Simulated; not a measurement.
# Rh3BLu, a composed functional: a self-consistent calculation at fixed positions

Program: an electronic-structure code (development build), plane waves with its own PAW datasets. The cell is strained, with displaced atoms. It was generated, and needn't be a real material.

## Input

Lengths are in Å, energies in eV and positions fractional. Keys for the starting density, mixing and convergence are left out.

```yaml
crystal:
  lattice:
    - [4.106953, -0.015089, 0.083346]
    - [-0.015089, 4.155653, 0.042475]
    - [0.083346, 0.042475, 4.273951]
  atoms:
    - { symbol: Rh, position: [0.005444, 0.531591, 0.517843] }
    - { symbol: Rh, position: [0.489713, 0.971108, 0.47007] }
    - { symbol: Rh, position: [0.551739, 0.508386, 0.014723] }
    - { symbol: B, position: [0.51551, 0.508793, 0.48502] }
    - { symbol: Lu, position: [0.972717, 0.952541, 0.984491] }
kpoints:
  mp_grid: { grid: [3, 3, 3], shift: [0, 0, 0] }
magnetization:
  spin_polarized: false
scf:
  occupations: { method: fermi_dirac }
hamiltonian:
  pseudopotentials: { kind: paw }
  xc:
    exchange: pbe
    correlation: pbe
    exx: [{ coeff: 0.158, omega: 0.822 }, { coeff: 0.058 }]
basis:
  ecutwfc: 420
```

## Result

The hybrid ran on the mesh above. Its free energy and density were then corrected to a 5×4×4 mesh, by adding the change that a PBE run showed between the two meshes.

- Free energy: -34103.0737 eV per cell, -6820.6147 eV per atom (its zero depends on the PAW datasets)
- Valence electrons: 79
- k-points at the start of the run: 14
- Spin: not polarised

Electrons near each atom are the smooth valence density's integral over a sphere (radii in Å: Rh 1.40, B 1.15, Lu 1.40). The spheres may overlap, only waves up to 11 Å⁻¹ are summed, and the values aren't ionic charges.

| Atom | Electrons |
|---|---|
| Rh 1 | 16.60 |
| Rh 2 | 16.58 |
| Rh 3 | 16.56 |
| B 4 | 3.55 |
| Lu 5 | 23.09 |

Long-wave Fourier components of the smooth valence density, as its integral over the cell times exp(-iG·r), in electrons:

| h k l | d, Å | Re | Im |
|---|---|---|---|
| 0 0 1 | 4.271 | 5.05 | -0.48 |
| 0 1 0 | 4.155 | 4.06 | 11.8 |
| 1 0 0 | 4.104 | 5.33 | 6.54 |
| 1 0 1 | 3.020 | 7.89 | 13.3 |
| 0 1 1 | 3.009 | 6.78 | 1.09 |
| 0 1 -1 | 2.948 | 7.35 | 1.90 |
| 1 -1 0 | 2.932 | 7.43 | -5.51 |
| 1 1 0 | 2.909 | 5.69 | 3.43 |
| 1 0 -1 | 2.902 | 7.83 | 1.30 |
| 1 1 1 | 2.453 | 35.7 | 4.87 |
| 1 -1 1 | 2.433 | 39.5 | -2.58 |
| 1 -1 -1 | 2.401 | 38.3 | -4.93 |
| 1 1 -1 | 2.358 | 37.4 | 2.68 |
| 0 0 2 | 2.135 | 34.9 | 2.41 |

This state isn't known to be the ground state.
